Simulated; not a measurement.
# CuNiP2, r2SCAN50: a self-consistent calculation at fixed positions

Program: an electronic-structure code (development build), plane waves with its own PAW datasets. The cell is a known structure type with other elements put in, then strained and with its atoms displaced. It was generated, and needn't be a real material.

## Input

Lengths are in Å, energies in eV and positions fractional. Keys for the starting density, mixing and convergence are left out.

```yaml
crystal:
  lattice:
    - [3.520416, 0.007027, 0.009572]
    - [-1.754123, 3.089686, 0.007926]
    - [0.012141, 0.018617, 4.577936]
  atoms:
    - { symbol: Cu, position: [0.013133, 0.058932, 0.032865] }
    - { symbol: Ni, position: [0.98635, 0.984617, 0.499888] }
    - { symbol: P, position: [0.37398, 0.672497, 0.23548] }
    - { symbol: P, position: [0.612099, 0.30721, 0.74962] }
kpoints:
  mp_grid: { grid: [4, 4, 3], shift: [0, 0, 0] }
magnetization:
  spin_polarized: false
scf:
  occupations: { method: fermi_dirac }
hamiltonian:
  pseudopotentials: { kind: paw }
  xc: r2scan50
basis:
  ecutwfc: 500
```

## Result

The hybrid ran on the mesh above. Its free energy and density were then corrected to a 6×6×4 mesh, by adding the change that an r2SCAN run showed between the two meshes.

- Free energy: -13983.0648 eV per cell, -3495.7662 eV per atom (its zero depends on the PAW datasets)
- Valence electrons: 47
- k-points at the start of the run: 26
- Spin: not polarised

Electrons near each atom are the smooth valence density's integral over a sphere (radii in Å: Cu 1.40, Ni 1.38, P 1.39). The spheres may overlap, only waves up to 11 Å⁻¹ are summed, and the values aren't ionic charges.

| Atom | Electrons |
|---|---|
| Cu 1 | 19.68 |
| Ni 2 | 18.45 |
| P 3 | 4.93 |
| P 4 | 4.69 |

Long-wave Fourier components of the smooth valence density, as its integral over the cell times exp(-iG·r), in electrons:

| h k l | d, Å | Re | Im |
|---|---|---|---|
| 0 0 1 | 4.578 | 0.87 | -3.45 |
| 0 1 0 | 3.093 | 26.2 | -4.13 |
| 1 0 0 | 3.065 | 25.9 | -0.16 |
| 1 -1 0 | 3.054 | 26.8 | 4.08 |
| 0 1 1 | 2.573 | 0.78 | -8.44 |
| 1 0 1 | 2.557 | -1.11 | -5.10 |
| 0 1 -1 | 2.553 | -1.24 | -3.45 |
| 1 -1 1 | 2.542 | 2.90 | 1.29 |
| 1 -1 -1 | 2.540 | -2.77 | 6.71 |
| 1 0 -1 | 2.537 | 2.25 | 0.59 |
| 0 0 2 | 2.289 | 21.8 | -5.23 |
| 0 1 2 | 1.847 | 17.5 | -6.59 |
| 1 0 2 | 1.842 | 19.1 | -4.24 |
| 0 1 -2 | 1.833 | 20.3 | 1.33 |

This state isn't known to be the ground state.
